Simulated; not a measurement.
# Lu2Rb4Se4O12, r2SCAN: a self-consistent calculation at fixed positions

Program: an electronic-structure code (development build), plane waves with its own PAW datasets. The cell is a slab in vacuum. It was generated, and needn't be a real material.

## Input

Lengths are in Å, energies in eV and positions fractional. Keys for the starting density, mixing and convergence are left out.

```yaml
crystal:
  lattice:
    - [7.123524, 0.0, 0.0]
    - [0.049369, -5.661932, 0.0]
    - [0.0, 0.0, 25.04754253]
  atoms:
    - { symbol: Lu, position: [0.710848, 0.391122, 0.47785497] }
    - { symbol: Lu, position: [0.377256, 0.873035, 0.64686472] }
    - { symbol: Rb, position: [0.250969, 0.402484, 0.40063476] }
    - { symbol: Rb, position: [0.939245, 0.881531, 0.58266503] }
    - { symbol: Rb, position: [0.495899, 0.914107, 0.36317991] }
    - { symbol: Rb, position: [0.172582, 0.396914, 0.5392453] }
    - { symbol: Se, position: [0.841649, 0.423987, 0.33935465] }
    - { symbol: Se, position: [0.520351, 0.897613, 0.51923688] }
    - { symbol: Se, position: [0.91398, 0.907294, 0.42509928] }
    - { symbol: Se, position: [0.577186, 0.340748, 0.60781047] }
    - { symbol: O, position: [0.636347, 0.436151, 0.37918451] }
    - { symbol: O, position: [0.321095, 0.877209, 0.55543034] }
    - { symbol: O, position: [0.472814, 0.113085, 0.48198451] }
    - { symbol: O, position: [0.133198, 0.594779, 0.65281981] }
    - { symbol: O, position: [0.491953, 0.67389, 0.47734143] }
    - { symbol: O, position: [0.136015, 0.123857, 0.66064535] }
    - { symbol: O, position: [0.09505, 0.91757, 0.39081302] }
    - { symbol: O, position: [0.764499, 0.386251, 0.56822962] }
    - { symbol: O, position: [0.930833, 0.140914, 0.46976572] }
    - { symbol: O, position: [0.614856, 0.567709, 0.64239799] }
    - { symbol: O, position: [0.950177, 0.668202, 0.47150228] }
    - { symbol: O, position: [0.629615, 0.141881, 0.64404148] }
kpoints:
  mp_grid: { grid: [3, 3, 1], shift: [0.5, 0.5, 0.0] }
magnetization:
  spin_polarized: false
scf:
  occupations: { method: fermi_dirac, width: 0.0655 }
  lower_state_search: "off"
hamiltonian:
  pseudopotentials: { kind: paw }
  xc: r2scan
efield:
  axis: 3
  dipole_correction: true
  amplitude: -0.165
basis:
  ecutwfc: 500
```

## Result

- Free energy: -71333.8904 eV per cell, -3242.4496 eV per atom (its zero depends on the PAW datasets)
- Energy extrapolated to zero smearing: -71333.8231 eV per cell
- Valence electrons: 222
- k-points at the start of the run: 5
- Spin: not polarised

Electrons near each atom are the smooth valence density's integral over a sphere (radii in Å: Lu 1.40, Rb 1.40, Se 1.40, O 0.95). The spheres may overlap, only waves up to 11 Å⁻¹ are summed, and the values aren't ionic charges.

| Atom | Electrons |
|---|---|
| Lu 1 | 22.93 |
| Lu 2 | 22.77 |
| Rb 3 | 7.49 |
| Rb 4 | 7.50 |
| Rb 5 | 7.46 |
| Rb 6 | 7.50 |
| Se 7 | 15.32 |
| Se 8 | 17.61 |
| Se 9 | 17.06 |
| Se 10 | 18.45 |
| O 11 | 5.70 |
| O 12 | 5.81 |
| O 13 | 5.97 |
| O 14 | 5.36 |
| O 15 | 5.87 |
| O 16 | 5.38 |
| O 17 | 5.93 |
| O 18 | 5.83 |
| O 19 | 5.82 |
| O 20 | 5.93 |
| O 21 | 5.72 |
| O 22 | 6.08 |

Long-wave Fourier components of the smooth valence density, as its integral over the cell times exp(-iG·r), in electrons:

| h k l | d, Å | Re | Im |
|---|---|---|---|
| 0 0 1 | 25.047 | -177 | 14.6 |
| 0 0 2 | 12.524 | 75.6 | -15.7 |
| 0 0 3 | 8.349 | 12.3 | 0.38 |
| 1 0 0 | 7.123 | -27.3 | 27.3 |
| 1 0 1 | 6.852 | 44.8 | -52.2 |
| 1 0 -1 | 6.852 | -0.93 | -0.63 |
| 0 0 4 | 6.262 | -36.7 | 21.1 |
| 1 0 2 | 6.192 | -35.5 | 59.7 |
| 1 0 -2 | 6.192 | 16.9 | -11.8 |
| 0 1 0 | 5.662 | 0.14 | -0.66 |
| 0 1 1 | 5.523 | -7.93 | 15.9 |
| 0 1 -1 | 5.523 | 7.39 | -13.0 |
| 1 0 3 | 5.419 | 8.14 | -46.2 |
| 1 0 -3 | 5.419 | -12.3 | 5.59 |

This state isn't known to be the ground state.
